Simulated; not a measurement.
# Sr2Cl4, r2SCAN: a self-consistent calculation at fixed positions

Program: an electronic-structure code (development build), plane waves with its own PAW datasets. The cell is strained, with displaced atoms. It was generated, and needn't be a real material.

## Input

Lengths are in Å, energies in eV and positions fractional. Keys for the starting density, mixing and convergence are left out.

```yaml
crystal:
  lattice:
    - [-3.508732, 0.090328, 3.440502]
    - [3.423348, -0.01474, 3.355119]
    - [-0.105068, 7.159235, 0.075588]
  atoms:
    - { symbol: Sr, position: [0.998197, 0.007419, 0.005779] }
    - { symbol: Sr, position: [0.502361, 0.497532, 0.503106] }
    - { symbol: Cl, position: [0.006672, 0.506755, 0.25169] }
    - { symbol: Cl, position: [0.486744, 0.001514, 0.742298] }
    - { symbol: Cl, position: [0.988527, 0.495817, 0.760377] }
    - { symbol: Cl, position: [0.496876, 0.997602, 0.25255] }
kpoints:
  mp_grid: { grid: [4, 4, 3], shift: [0.5, 0.0, 0.5] }
magnetization:
  spin_polarized: false
scf:
  occupations: { method: fermi_dirac }
  lower_state_search: "off"
hamiltonian:
  pseudopotentials: { kind: paw }
  xc: r2scan
basis:
  ecutwfc: 500
```

## Result

- Free energy: -11461.3458 eV per cell, -1910.2243 eV per atom (its zero depends on the PAW datasets)
- Energy extrapolated to zero smearing: -11461.3458 eV per cell
- Valence electrons: 48
- k-points at the start of the run: 24
- Spin: not polarised

Electrons near each atom are the smooth valence density's integral over a sphere (radii in Å: Sr 1.40, Cl 1.28). The spheres may overlap, only waves up to 11 Å⁻¹ are summed, and the values aren't ionic charges.

| Atom | Electrons |
|---|---|
| Sr 1 | 7.96 |
| Sr 2 | 7.96 |
| Cl 3 | 6.28 |
| Cl 4 | 6.28 |
| Cl 5 | 6.28 |
| Cl 6 | 6.28 |

Long-wave Fourier components of the smooth valence density, as its integral over the cell times exp(-iG·r), in electrons:

| h k l | d, Å | Re | Im |
|---|---|---|---|
| 0 0 1 | 7.156 | -0.07 | -0.15 |
| 1 0 0 | 4.911 | 0.00 | -0.22 |
| 0 1 0 | 4.792 | 0.00 | -0.31 |
| 1 0 1 | 4.119 | 12.8 | -0.32 |
| 0 1 -1 | 3.992 | 11.1 | 0.14 |
| 1 0 -1 | 3.982 | 12.9 | 0.36 |
| 0 1 1 | 3.972 | 11.9 | -0.53 |
| 0 0 2 | 3.578 | -6.59 | -0.24 |
| 1 -1 0 | 3.464 | -6.33 | -0.47 |
| 1 1 0 | 3.397 | -6.11 | -0.70 |
| 1 -1 1 | 3.155 | 0.56 | 0.39 |
| 1 1 1 | 3.094 | 0.86 | -0.24 |
| 1 -1 -1 | 3.083 | -0.48 | 0.48 |
| 1 1 -1 | 3.044 | -0.78 | -0.13 |

This state isn't known to be the ground state.
